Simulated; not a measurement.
# Ag3Ca3As3, r2SCAN: a self-consistent calculation at fixed positions

Program: an electronic-structure code (development build), plane waves with its own PAW datasets. The cell matches entry 7209305 of the Crystallography Open Database, at 0.993 times its volume per atom.

## Input

Lengths are in Å, energies in eV and positions fractional. Keys for the starting density, mixing and convergence are left out.

```yaml
crystal:
  lattice:
    - [7.187446, 0.0, 0.0]
    - [-3.593723, 6.224513, 0.0]
    - [0.0, 0.0, 4.260188]
  atoms:
    - { symbol: Ag, position: [0.2492, 0.0, 0.0] }
    - { symbol: Ag, position: [0.7508, 0.7508, 0.0] }
    - { symbol: Ag, position: [0.0, 0.2492, 0.0] }
    - { symbol: Ca, position: [0.5854, 0.0, 0.5] }
    - { symbol: Ca, position: [0.4146, 0.4146, 0.5] }
    - { symbol: Ca, position: [0.0, 0.5854, 0.5] }
    - { symbol: As, position: [0.3333, 0.6667, 0.0] }
    - { symbol: As, position: [0.6667, 0.3333, 0.0] }
    - { symbol: As, position: [0.0, 0.0, 0.5] }
kpoints:
  mp_grid: { grid: [3, 3, 4], shift: [0.0, 0.0, 0.0] }
magnetization:
  spin_polarized: false
scf:
  occupations: { method: cold, width: 0.1605 }
  lower_state_search: "off"
hamiltonian:
  pseudopotentials: { kind: paw }
  xc: r2scan
basis:
  ecutwfc: 500
```

## Result

- Free energy: -42878.6559 eV per cell, -4764.2951 eV per atom (its zero depends on the PAW datasets)
- Energy extrapolated to zero smearing: -42878.6559 eV per cell
- Valence electrons: 132
- k-points at the start of the run: 12
- Spin: not polarised

Electrons near each atom are the smooth valence density's integral over a sphere (radii in Å: Ag 1.40, Ca 1.40, As 1.40). The spheres may overlap, only waves up to 11 Å⁻¹ are summed, and the values aren't ionic charges.

| Atom | Electrons |
|---|---|
| Ag 1 | 18.09 |
| Ag 2 | 18.09 |
| Ag 3 | 18.09 |
| Ca 4 | 8.46 |
| Ca 5 | 8.46 |
| Ca 6 | 8.46 |
| As 7 | 14.21 |
| As 8 | 14.21 |
| As 9 | 14.17 |

Long-wave Fourier components of the smooth valence density, as its integral over the cell times exp(-iG·r), in electrons:

| h k l | d, Å | Re | Im |
|---|---|---|---|
| 0 1 0 | 6.224 | 11.2 | 0.00 |
| 1 0 0 | 6.224 | 11.2 | 0.00 |
| 1 -1 0 | 6.224 | 11.2 | 0.00 |
| 0 0 1 | 4.260 | 36.9 | 0.00 |
| 1 1 0 | 3.594 | 11.9 | -16.0 |
| 1 -2 0 | 3.594 | 11.9 | -16.0 |
| 2 -1 0 | 3.594 | 11.9 | 16.0 |
| 0 1 1 | 3.516 | -3.64 | 0.00 |
| 0 1 -1 | 3.516 | -3.64 | 0.00 |
| 1 0 1 | 3.516 | -3.64 | 0.00 |
| 1 0 -1 | 3.516 | -3.64 | 0.00 |
| 1 -1 1 | 3.516 | -3.65 | 0.00 |
| 1 -1 -1 | 3.516 | -3.65 | 0.00 |
| 0 2 0 | 3.112 | -1.84 | 0.00 |

This state isn't known to be the ground state.
